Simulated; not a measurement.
# Fe6Ge6Nb, a composed functional: a self-consistent calculation at fixed positions

Program: an electronic-structure code (development build), plane waves with its own PAW datasets. The cell is disordered. It was generated, and needn't be a real material.

## Input

Lengths are in Å, energies in eV and positions fractional. Keys for the starting density, mixing and convergence are left out.

```yaml
crystal:
  lattice:
    - [6.459364, -0.470329, 0.968733]
    - [0.173276, 5.634534, -0.190206]
    - [1.22914, -0.118497, 5.375932]
  atoms:
    - { symbol: Fe, position: [0.563079, 0.20763, 0.108357] }
    - { symbol: Fe, position: [0.866458, 0.682566, 0.801522] }
    - { symbol: Fe, position: [0.527909, 0.666288, 0.230001] }
    - { symbol: Fe, position: [0.945778, 0.351884, 0.034781] }
    - { symbol: Fe, position: [0.200826, 0.389255, 0.337002] }
    - { symbol: Fe, position: [0.636956, 0.435033, 0.514809] }
    - { symbol: Ge, position: [0.297516, 0.171082, 0.899722] }
    - { symbol: Ge, position: [0.253557, 0.582222, 0.74599] }
    - { symbol: Ge, position: [0.102646, 0.831245, 0.120071] }
    - { symbol: Ge, position: [0.502189, 0.831513, 0.863602] }
    - { symbol: Nb, position: [0.86341, 0.122116, 0.639103] }
    - { symbol: Ge, position: [0.535267, 0.019148, 0.493748] }
    - { symbol: Ge, position: [0.20225, 0.872001, 0.487232] }
kpoints:
  mp_grid: { grid: [3, 3, 4], shift: [0.5, 0.0, 0.5] }
magnetization:
  spin_polarized: false
scf:
  occupations: { method: fermi_dirac, width: 0.0886 }
  lower_state_search: "off"
hamiltonian:
  pseudopotentials: { kind: paw }
  xc:
    exchange: { pbe: { weight: 1.0, kappa: 0.73, mu: 0.2007 } }
    correlation: pbe
basis:
  ecutwfc: 420
```

## Result

- Free energy: -57075.4909 eV per cell, -4390.4224 eV per atom (its zero depends on the PAW datasets)
- Energy extrapolated to zero smearing: -57075.2139 eV per cell
- Valence electrons: 193
- k-points at the start of the run: 18
- Spin: not polarised

Electrons near each atom are the smooth valence density's integral over a sphere (radii in Å: Fe 1.40, Ge 1.40, Nb 1.40). The spheres may overlap, only waves up to 11 Å⁻¹ are summed, and the values aren't ionic charges.

| Atom | Electrons |
|---|---|
| Fe 1 | 15.88 |
| Fe 2 | 15.75 |
| Fe 3 | 15.95 |
| Fe 4 | 15.72 |
| Fe 5 | 15.62 |
| Fe 6 | 15.66 |
| Ge 7 | 13.53 |
| Ge 8 | 13.61 |
| Ge 9 | 13.20 |
| Ge 10 | 13.73 |
| Nb 11 | 11.47 |
| Ge 12 | 13.73 |
| Ge 13 | 13.60 |

Long-wave Fourier components of the smooth valence density, as its integral over the cell times exp(-iG·r), in electrons:

| h k l | d, Å | Re | Im |
|---|---|---|---|
| 1 0 0 | 6.092 | -17.3 | -11.7 |
| 0 1 0 | 5.631 | -6.62 | 1.95 |
| 0 0 1 | 5.131 | 5.15 | 3.06 |
| 1 0 1 | 4.902 | 2.77 | 9.28 |
| 1 -1 0 | 4.201 | -17.9 | -4.54 |
| 1 1 0 | 4.072 | -1.82 | -4.82 |
| 0 1 -1 | 3.856 | 11.1 | -8.69 |
| 1 -1 1 | 3.805 | -1.40 | -5.39 |
| 0 1 1 | 3.732 | -12.8 | 3.14 |
| 1 1 1 | 3.598 | -23.6 | -15.7 |
| 1 0 -1 | 3.367 | 17.0 | -9.59 |
| 2 0 1 | 3.176 | -14.6 | 0.86 |
| 2 0 0 | 3.046 | 10.0 | -18.1 |
| 1 1 -1 | 2.895 | -15.9 | 6.71 |

This state isn't known to be the ground state.
